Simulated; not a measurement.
# Na2As4In2Cl4, r2SCAN with spin-orbit coupling: a self-consistent calculation at fixed positions

Program: an electronic-structure code (development build), plane waves with its own PAW datasets. The cell is a known structure type with other elements put in, at an estimated volume. It was generated, and needn't be a real material.

## Input

Lengths are in Å, energies in eV and positions fractional. Keys for the starting density, mixing and convergence are left out.

```yaml
crystal:
  lattice:
    - [0.0, 0.0, 6.369754]
    - [6.358485, 0.0, 0.0]
    - [3.179242, 7.178404, -3.184877]
  atoms:
    - { symbol: Na, position: [0.25, 0.0, 0.0] }
    - { symbol: Na, position: [0.75, 0.0, 0.0] }
    - { symbol: As, position: [0.60102, 0.61508, 0.20204] }
    - { symbol: As, position: [0.39898, 0.38492, 0.79796] }
    - { symbol: As, position: [0.89898, 0.81712, 0.79796] }
    - { symbol: As, position: [0.10102, 0.18288, 0.20204] }
    - { symbol: In, position: [0.75, 0.5, 0.0] }
    - { symbol: In, position: [0.25, 0.5, 0.0] }
    - { symbol: Cl, position: [0.8239, 0.41513, 0.6478] }
    - { symbol: Cl, position: [0.1761, 0.58487, 0.3522] }
    - { symbol: Cl, position: [0.6761, 0.06293, 0.3522] }
    - { symbol: Cl, position: [0.3239, 0.93707, 0.6478] }
kpoints:
  mp_grid: { grid: [3, 3, 3], shift: [0.0, 0.0, 0.5] }
magnetization:
  noncollinear: true
  spin_orbit: true
scf:
  occupations: { method: fermi_dirac }
hamiltonian:
  pseudopotentials: { kind: paw_fr }
  xc: r2scan
basis:
  ecutwfc: 500
```

## Result

- Free energy: -37959.9596 eV per cell, -3163.3300 eV per atom (its zero depends on the PAW datasets)
- Energy extrapolated to zero smearing: -37959.7518 eV per cell
- Valence electrons: 132
- k-points at the start of the run: 8
- Spin: spinor wavefunctions, with every site's spin moment under 0.01 μB

Electrons near each atom are the smooth valence density's integral over a sphere (radii in Å: Na 1.40, As 1.40, In 1.40, Cl 1.28). The spheres may overlap, only waves up to 11 Å⁻¹ are summed, and the values aren't ionic charges.

| Atom | Electrons |
|---|---|
| Na 1 | 8.37 |
| Na 2 | 8.37 |
| As 3 | 13.87 |
| As 4 | 13.87 |
| As 5 | 13.87 |
| As 6 | 13.87 |
| In 7 | 11.73 |
| In 8 | 11.73 |
| Cl 9 | 6.07 |
| Cl 10 | 6.07 |
| Cl 11 | 6.07 |
| Cl 12 | 6.07 |

Long-wave Fourier components of the smooth valence density, as its integral over the cell times exp(-iG·r), in electrons:

| h k l | d, Å | Re | Im |
|---|---|---|---|
| 0 0 1 | 7.178 | 40.8 | 0.00 |
| 0 1 0 | 5.814 | -14.1 | 0.00 |
| 0 1 1 | 5.814 | -14.1 | 0.00 |
| 0 1 -1 | 3.824 | -1.89 | 0.00 |
| 0 1 2 | 3.824 | -1.89 | 0.00 |
| 1 1 1 | 3.813 | -27.9 | 0.00 |
| 1 -1 0 | 3.813 | 27.9 | 0.00 |
| 1 1 -1 | 3.813 | 27.9 | 0.00 |
| 1 -1 -2 | 3.813 | -27.9 | 0.00 |
| 0 0 2 | 3.589 | -9.85 | 0.00 |
| 2 0 -1 | 3.185 | 26.9 | 0.00 |
| 0 2 1 | 3.179 | -23.4 | 0.00 |
| 2 0 0 | 2.911 | -23.9 | 0.00 |
| 2 0 -2 | 2.911 | -23.9 | 0.00 |

A later search on this cell and these settings reached a state 18 meV per atom lower, so the state above isn't the ground state.
